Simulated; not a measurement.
# I5Be2Rb, PBE: a self-consistent calculation at fixed positions

Program: an electronic-structure code (development build), plane waves with its own PAW datasets. The cell is a known structure type with other elements put in, then strained and with its atoms displaced. It was generated, and needn't be a real material.

## Input

Lengths are in Å, energies in eV and positions fractional. Keys for the starting density, mixing and convergence are left out.

```yaml
crystal:
  lattice:
    - [5.355547, 3.135213, 0.01909]
    - [5.411597, -3.146006, 0.029356]
    - [0.107014, -0.033127, -8.281633]
  atoms:
    - { symbol: I, position: [0.311442, 0.311312, 0.197105] }
    - { symbol: I, position: [0.608696, 0.901924, 0.483538] }
    - { symbol: Be, position: [0.692686, 0.611137, 0.583877] }
    - { symbol: I, position: [0.671643, 0.683558, 0.839847] }
    - { symbol: I, position: [0.02481, 0.396299, 0.534882] }
    - { symbol: Be, position: [0.362171, 0.244622, 0.432661] }
    - { symbol: I, position: [0.488989, 0.461609, 0.526992] }
    - { symbol: Rb, position: [0.021732, 0.982149, 0.999172] }
kpoints:
  mp_grid: { grid: [4, 4, 2], shift: [0.0, 0.0, 0.0] }
magnetization:
  spin_polarized: false
scf:
  occupations: { method: fermi_dirac }
  lower_state_search: "off"
hamiltonian:
  pseudopotentials: { kind: paw }
  xc: pbe
basis:
  ecutwfc: 420
```

## Result

- Free energy: -41011.2090 eV per cell, -5126.4011 eV per atom (its zero depends on the PAW datasets)
- Energy extrapolated to zero smearing: -41011.2090 eV per cell
- Valence electrons: 98
- k-points at the start of the run: 20
- Spin: not polarised

Electrons near each atom are the smooth valence density's integral over a sphere (radii in Å: I 1.40, Be 1.31, Rb 1.40). The spheres may overlap, only waves up to 11 Å⁻¹ are summed, and the values aren't ionic charges.

| Atom | Electrons |
|---|---|
| I 1 | 15.36 |
| I 2 | 15.71 |
| Be 3 | 4.73 |
| I 4 | 15.28 |
| I 5 | 15.68 |
| Be 6 | 4.06 |
| I 7 | 15.58 |
| Rb 8 | 7.43 |

Long-wave Fourier components of the smooth valence density, as its integral over the cell times exp(-iG·r), in electrons:

| h k l | d, Å | Re | Im |
|---|---|---|---|
| 0 0 1 | 8.282 | -28.0 | 3.07 |
| 0 1 0 | 5.449 | -19.1 | -3.73 |
| 1 0 0 | 5.402 | -18.1 | 4.47 |
| 1 1 0 | 5.383 | -27.0 | -3.42 |
| 0 1 1 | 4.565 | -5.26 | 1.06 |
| 0 1 -1 | 4.539 | 34.2 | 12.8 |
| 1 1 1 | 4.531 | 31.1 | 2.15 |
| 1 0 1 | 4.529 | -8.51 | -2.87 |
| 1 0 -1 | 4.520 | 33.5 | -5.34 |
| 1 1 -1 | 4.496 | -7.48 | -4.46 |
| 0 0 2 | 4.141 | 27.4 | -3.44 |
| 0 1 2 | 3.307 | -19.1 | 9.94 |
| 1 1 2 | 3.296 | 14.0 | -6.44 |
| 1 0 2 | 3.290 | -15.5 | 2.80 |

This state isn't known to be the ground state.
